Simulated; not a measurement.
# Os2Sb4, PBE: a self-consistent calculation at fixed positions

Program: an electronic-structure code (development build), plane waves with its own PAW datasets. The cell is strained, with displaced atoms. It was generated, and needn't be a real material.

## Input

Lengths are in Å, energies in eV and positions fractional. Keys for the starting density, mixing and convergence are left out.

```yaml
crystal:
  lattice:
    - [5.714271, -0.068156, 0.032925]
    - [-0.076856, 6.833198, 0.215619]
    - [0.017767, 0.103184, 3.182452]
  atoms:
    - { symbol: Os, position: [0.98508, 0.995774, 0.025596] }
    - { symbol: Os, position: [0.518766, 0.463706, 0.477712] }
    - { symbol: Sb, position: [0.172198, 0.363153, 0.953573] }
    - { symbol: Sb, position: [0.817386, 0.652515, 0.008315] }
    - { symbol: Sb, position: [0.687676, 0.14954, 0.546233] }
    - { symbol: Sb, position: [0.32183, 0.855216, 0.456507] }
kpoints:
  mp_grid: { grid: [3, 3, 6], shift: [0.0, 0.0, 0.0] }
magnetization:
  spin_polarized: false
scf:
  occupations: { method: fermi_dirac, width: 0.0196 }
  lower_state_search: "off"
hamiltonian:
  pseudopotentials: { kind: paw }
  xc: pbe
basis:
  ecutwfc: 420
```

## Result

- Free energy: -48705.4067 eV per cell, -8117.5678 eV per atom (its zero depends on the PAW datasets)
- Energy extrapolated to zero smearing: -48705.4065 eV per cell
- Valence electrons: 92
- k-points at the start of the run: 28
- Spin: not polarised

Electrons near each atom are the smooth valence density's integral over a sphere (radii in Å: Os 1.40, Sb 1.40). The spheres may overlap, only waves up to 11 Å⁻¹ are summed, and the values aren't ionic charges.

| Atom | Electrons |
|---|---|
| Os 1 | 15.13 |
| Os 2 | 15.17 |
| Sb 3 | 13.32 |
| Sb 4 | 13.36 |
| Sb 5 | 13.53 |
| Sb 6 | 13.22 |

Long-wave Fourier components of the smooth valence density, as its integral over the cell times exp(-iG·r), in electrons:

| h k l | d, Å | Re | Im |
|---|---|---|---|
| 0 1 0 | 6.821 | 0.06 | -2.31 |
| 1 0 0 | 5.713 | 0.81 | 3.55 |
| 1 -1 0 | 4.432 | 11.4 | -2.19 |
| 1 1 0 | 4.329 | 12.8 | 2.67 |
| 0 2 0 | 3.411 | 9.37 | 5.75 |
| 0 0 1 | 3.177 | 0.29 | -0.59 |
| 1 -2 0 | 2.959 | -28.8 | 3.05 |
| 0 1 1 | 2.954 | 2.84 | 1.61 |
| 1 2 0 | 2.898 | 30.4 | -3.51 |
| 2 0 0 | 2.856 | -4.85 | -0.40 |
| 0 1 -1 | 2.812 | -8.84 | 4.54 |
| 1 0 1 | 2.792 | 29.1 | 1.01 |
| 1 0 -1 | 2.762 | 31.6 | -0.64 |
| 2 -1 0 | 2.657 | 19.7 | 6.51 |

This state isn't known to be the ground state.
